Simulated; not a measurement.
# K2Zn2As2, a composed functional: a self-consistent calculation at fixed positions

Program: an electronic-structure code (development build), plane waves with its own PAW datasets. The cell matches entry 7221178 of the Crystallography Open Database, at 1.004 times its volume per atom.

## Input

Lengths are in Å, energies in eV and positions fractional. Keys for the starting density, mixing and convergence are left out.

```yaml
crystal:
  lattice:
    - [4.235891, 0.0, 0.0]
    - [-2.117946, 3.668392, 0.0]
    - [0.0, 0.0, 10.248253]
  atoms:
    - { symbol: K, position: [0.0, 0.0, 0.0] }
    - { symbol: K, position: [0.0, 0.0, 0.5] }
    - { symbol: Zn, position: [0.3333, 0.6667, 0.75] }
    - { symbol: Zn, position: [0.6666, 0.3333, 0.25] }
    - { symbol: As, position: [0.3333, 0.6667, 0.25] }
    - { symbol: As, position: [0.6666, 0.3333, 0.75] }
kpoints:
  mp_grid: { grid: [5, 5, 2], shift: [0.0, 0.0, 0.5] }
magnetization:
  spin_polarized: false
scf:
  occupations: { method: cold, width: 0.0509 }
  lower_state_search: "off"
hamiltonian:
  pseudopotentials: { kind: paw }
  xc: { exchange: { rpw86: 0.4, rpbe: 0.6 }, correlation: lyp }
basis:
  ecutwfc: 420
```

## Result

- Free energy: -19514.5098 eV per cell, -3252.4183 eV per atom (its zero depends on the PAW datasets)
- Energy extrapolated to zero smearing: -19514.5098 eV per cell
- Valence electrons: 72
- k-points at the start of the run: 9
- Spin: not polarised

Electrons near each atom are the smooth valence density's integral over a sphere (radii in Å: K 1.40, Zn 1.40, As 1.40). The spheres may overlap, only waves up to 11 Å⁻¹ are summed, and the values aren't ionic charges.

| Atom | Electrons |
|---|---|
| K 1 | 7.83 |
| K 2 | 7.83 |
| Zn 3 | 11.38 |
| Zn 4 | 11.38 |
| As 5 | 14.21 |
| As 6 | 14.21 |

Long-wave Fourier components of the smooth valence density, as its integral over the cell times exp(-iG·r), in electrons:

| h k l | d, Å | Re | Im |
|---|---|---|---|
| 0 0 2 | 5.124 | -32.8 | 0.00 |
| 0 1 0 | 3.668 | -8.91 | 0.00 |
| 1 0 0 | 3.668 | -8.93 | -0.01 |
| 1 -1 0 | 3.668 | -8.93 | -0.01 |
| 0 1 1 | 3.454 | 3.53 | 0.00 |
| 0 1 -1 | 3.454 | -3.53 | 0.00 |
| 1 0 1 | 3.454 | -3.53 | 0.00 |
| 1 0 -1 | 3.454 | 3.53 | 0.00 |
| 1 -1 1 | 3.454 | 3.53 | 0.00 |
| 1 -1 -1 | 3.454 | -3.53 | 0.00 |
| 0 1 2 | 2.983 | 28.5 | 0.00 |
| 0 1 -2 | 2.983 | 28.5 | 0.00 |
| 1 0 2 | 2.983 | 28.5 | 0.01 |
| 1 0 -2 | 2.983 | 28.5 | 0.01 |

This state isn't known to be the ground state.
